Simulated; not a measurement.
# LaO3Lu, a composed functional: a self-consistent calculation at fixed positions

Program: an electronic-structure code (development build), plane waves with its own PAW datasets. The cell is a known structure type with other elements put in, at an estimated volume. It was generated, and needn't be a real material.

## Input

Lengths are in Å, energies in eV and positions fractional. Keys for the starting density, mixing and convergence are left out.

```yaml
crystal:
  lattice:
    - [4.030007, 0.0, 0.0]
    - [0.0, 4.030007, 0.0]
    - [0.0, 0.0, 4.030007]
  atoms:
    - { symbol: La, position: [0.5, 0.5, 0.5] }
    - { symbol: O, position: [0.5, 0.0, 0.0] }
    - { symbol: O, position: [0.0, 0.5, 0.0] }
    - { symbol: O, position: [0.0, 0.0, 0.5] }
    - { symbol: Lu, position: [0.0, 0.0, 0.0] }
kpoints:
  mp_grid: { grid: [3, 3, 3], shift: [0, 0, 0] }
magnetization:
  spin_polarized: false
scf:
  occupations: { method: fermi_dirac }
hamiltonian:
  pseudopotentials: { kind: paw }
  xc:
    exchange: pbe
    correlation: pbe
    exx: { coeff: 0.117, omega: 0.112 }
basis:
  ecutwfc: 420
```

## Result

The hybrid ran on the mesh above. Its free energy and density were then corrected to a 5×5×5 mesh, by adding the change that a PBE run showed between the two meshes.

- Free energy: -22693.6999 eV per cell, -4538.7400 eV per atom (its zero depends on the PAW datasets)
- Valence electrons: 54
- k-points at the start of the run: 4
- Spin: not polarised

Electrons near each atom are the smooth valence density's integral over a sphere (radii in Å: La 1.40, O 0.95, Lu 1.40). The spheres may overlap, only waves up to 11 Å⁻¹ are summed, and the values aren't ionic charges.

| Atom | Electrons |
|---|---|
| La 1 | 7.98 |
| O 2 | 5.82 |
| O 3 | 5.82 |
| O 4 | 5.82 |
| Lu 5 | 24.23 |

Long-wave Fourier components of the smooth valence density, as the integral over the cell of the density times exp(-iG·r), in electrons:

| h k l | d, Å | Re | Im |
|---|---|---|---|
| 0 0 1 | 4.030 | 19.3 | 0.00 |
| 0 1 0 | 4.030 | 19.3 | 0.00 |
| 1 0 0 | 4.030 | 19.3 | 0.00 |
| 0 1 1 | 2.850 | 16.0 | 0.00 |
| 0 1 -1 | 2.850 | 16.0 | 0.00 |
| 1 0 1 | 2.850 | 16.0 | 0.00 |
| 1 0 -1 | 2.850 | 16.0 | 0.00 |
| 1 1 0 | 2.850 | 16.0 | 0.00 |
| 1 -1 0 | 2.850 | 16.0 | 0.00 |
| 1 1 1 | 2.327 | 1.08 | 0.00 |
| 1 1 -1 | 2.327 | 1.08 | 0.00 |
| 1 -1 1 | 2.327 | 1.08 | 0.00 |
| 1 -1 -1 | 2.327 | 1.08 | 0.00 |
| 0 0 2 | 2.015 | 23.4 | 0.00 |

This state isn't known to be the ground state.
